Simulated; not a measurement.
# Ru2Ge2Pr, r2SCAN +U: a self-consistent calculation at fixed positions

Program: an electronic-structure code (development build), plane waves with its own PAW datasets. The cell is a known structure type with other elements put in, then strained and with its atoms displaced. It was generated, and needn't be a real material.

## Input

Lengths are in Å, energies in eV and positions fractional. Keys for the starting density, mixing and convergence are left out.

```yaml
crystal:
  lattice:
    - [0.015838, 4.188216, 0.011358]
    - [4.172895, 0.015838, -0.015407]
    - [2.112281, 2.088821, -4.864487]
  atoms:
    - { symbol: Ru, position: [0.74587, 0.24243, 0.497323], spin: 2.0 }
    - { symbol: Ru, position: [0.254758, 0.747473, 0.494968], spin: 2.0 }
    - { symbol: Ge, position: [0.392335, 0.374256, 0.238588] }
    - { symbol: Ge, position: [0.628484, 0.62856, 0.757914] }
    - { symbol: Pr, position: [0.995642, 0.996236, 0.000465], spin: 2.0 }
kpoints:
  mp_grid: { grid: [5, 5, 4], shift: [0.5, 0.5, 0.5] }
magnetization:
  spin_polarized: true
  magnetic_field: -22.0
scf:
  occupations: { method: fermi_dirac, width: 0.0384 }
hamiltonian:
  pseudopotentials: { kind: paw }
  xc: r2scan
  hubbard:
    projectors: all-electron-ortho-atomic
    sites:
      - { species: Pr, l: f, u: 3.02, j: 0.82 }
      - { species: Ru, l: d, u: 2.37, j: 0.66 }
basis:
  ecutwfc: 500
```

## Result

- Free energy: -27335.9909 eV per cell, -5467.1982 eV per atom (its zero depends on the PAW datasets)
- Energy extrapolated to zero smearing: -27335.9854 eV per cell
- Valence electrons: 73
- k-points at the start of the run: 50
- Spin: collinear
- Total spin moment of the cell: about -2.1 μB

Electrons near each atom are the smooth valence density's integral over a sphere (radii in Å: Ru 1.40, Ge 1.40, Pr 1.40). The spheres may overlap, only waves up to 11 Å⁻¹ are summed, and the values aren't ionic charges. The spin moments are the program's own, from other spheres that don't overlap.

| Atom | Electrons | Spin moment, μB |
|---|---|---|
| Ru 1 | 15.52 | 0.05 |
| Ru 2 | 15.52 | 0.05 |
| Ge 3 | 13.68 | 0.00 |
| Ge 4 | 13.64 | 0.00 |
| Pr 5 | 10.46 | -2.07 |

Long-wave Fourier components of the smooth valence density, as its integral over the cell times exp(-iG·r), in electrons:

| h k l | d, Å | Re | Im |
|---|---|---|---|
| 0 0 1 | 4.862 | -15.8 | -0.65 |
| 1 0 0 | 3.854 | -9.29 | 1.27 |
| 0 1 1 | 3.845 | -9.30 | 0.11 |
| 1 0 1 | 3.839 | -7.76 | 1.05 |
| 0 1 0 | 3.824 | -7.40 | 0.32 |
| 1 1 1 | 2.967 | 5.49 | -2.01 |
| 1 -1 0 | 2.945 | 5.45 | -0.42 |
| 1 0 -1 | 2.570 | 16.0 | -0.73 |
| 0 1 2 | 2.569 | 15.0 | 0.22 |
| 1 0 2 | 2.557 | 15.5 | -0.41 |
| 0 1 -1 | 2.551 | 15.7 | -0.12 |
| 1 1 2 | 2.534 | 22.0 | 1.39 |
| 1 1 0 | 2.531 | 20.9 | 0.67 |
| 1 -1 -1 | 2.529 | 22.4 | -1.05 |

This state isn't known to be the ground state. An open f shell has many self-consistent states, and a run often ends in a higher one.
